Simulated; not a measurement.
# Sr2S2Zn2P2, r2SCAN: a self-consistent calculation at fixed positions

Program: an electronic-structure code (development build), plane waves with its own PAW datasets. The cell is a known structure type with other elements put in, at an estimated volume. It was generated, and needn't be a real material.

## Input

Lengths are in Å, energies in eV and positions fractional. Keys for the starting density, mixing and convergence are left out.

```yaml
crystal:
  lattice:
    - [4.24645, 0.0, 0.0]
    - [0.0, 4.24645, 0.0]
    - [0.0, 0.0, 9.491755]
  atoms:
    - { symbol: Sr, position: [0.25, 0.25, 0.3424] }
    - { symbol: Sr, position: [0.75, 0.75, 0.6576] }
    - { symbol: S, position: [0.25, 0.75, 0.5] }
    - { symbol: S, position: [0.75, 0.25, 0.5] }
    - { symbol: Zn, position: [0.25, 0.75, 0.0] }
    - { symbol: Zn, position: [0.75, 0.25, 0.0] }
    - { symbol: P, position: [0.75, 0.75, 0.1642] }
    - { symbol: P, position: [0.25, 0.25, 0.8358] }
kpoints:
  mp_grid: { grid: [4, 4, 2], shift: [0.0, 0.0, 0.5] }
magnetization:
  spin_polarized: false
scf:
  occupations: { method: methfessel_paxton, width: 0.036 }
  lower_state_search: "off"
hamiltonian:
  pseudopotentials: { kind: paw }
  xc: r2scan
basis:
  ecutwfc: 500
```

## Result

- Free energy: -17096.0780 eV per cell, -2137.0098 eV per atom (its zero depends on the PAW datasets)
- Energy extrapolated to zero smearing: -17096.0781 eV per cell
- Valence electrons: 66
- k-points at the start of the run: 6
- Spin: not polarised

Electrons near each atom are the smooth valence density's integral over a sphere (radii in Å: Sr 1.40, S 1.32, Zn 1.40, P 1.39). The spheres may overlap, only waves up to 11 Å⁻¹ are summed, and the values aren't ionic charges.

| Atom | Electrons |
|---|---|
| Sr 1 | 8.30 |
| Sr 2 | 8.30 |
| S 3 | 5.49 |
| S 4 | 5.49 |
| Zn 5 | 11.13 |
| Zn 6 | 11.13 |
| P 7 | 4.33 |
| P 8 | 4.33 |

Long-wave Fourier components of the smooth valence density, as its integral over the cell times exp(-iG·r), in electrons:

| h k l | d, Å | Re | Im |
|---|---|---|---|
| 0 0 1 | 9.492 | 6.45 | 0.00 |
| 0 0 2 | 4.746 | 20.5 | 0.00 |
| 0 1 1 | 3.876 | -5.27 | 0.00 |
| 0 1 -1 | 3.876 | 5.27 | 0.00 |
| 1 0 1 | 3.876 | -5.27 | 0.00 |
| 1 0 -1 | 3.876 | 5.27 | 0.00 |
| 0 1 2 | 3.165 | 12.6 | 0.00 |
| 0 1 -2 | 3.165 | -12.6 | 0.00 |
| 1 0 2 | 3.165 | 12.6 | 0.00 |
| 1 0 -2 | 3.165 | -12.6 | 0.00 |
| 0 0 3 | 3.164 | 17.5 | 0.00 |
| 1 1 0 | 3.003 | 9.42 | 0.00 |
| 1 -1 0 | 3.003 | -9.42 | 0.00 |
| 1 1 1 | 2.863 | 14.6 | 0.00 |

This state isn't known to be the ground state.
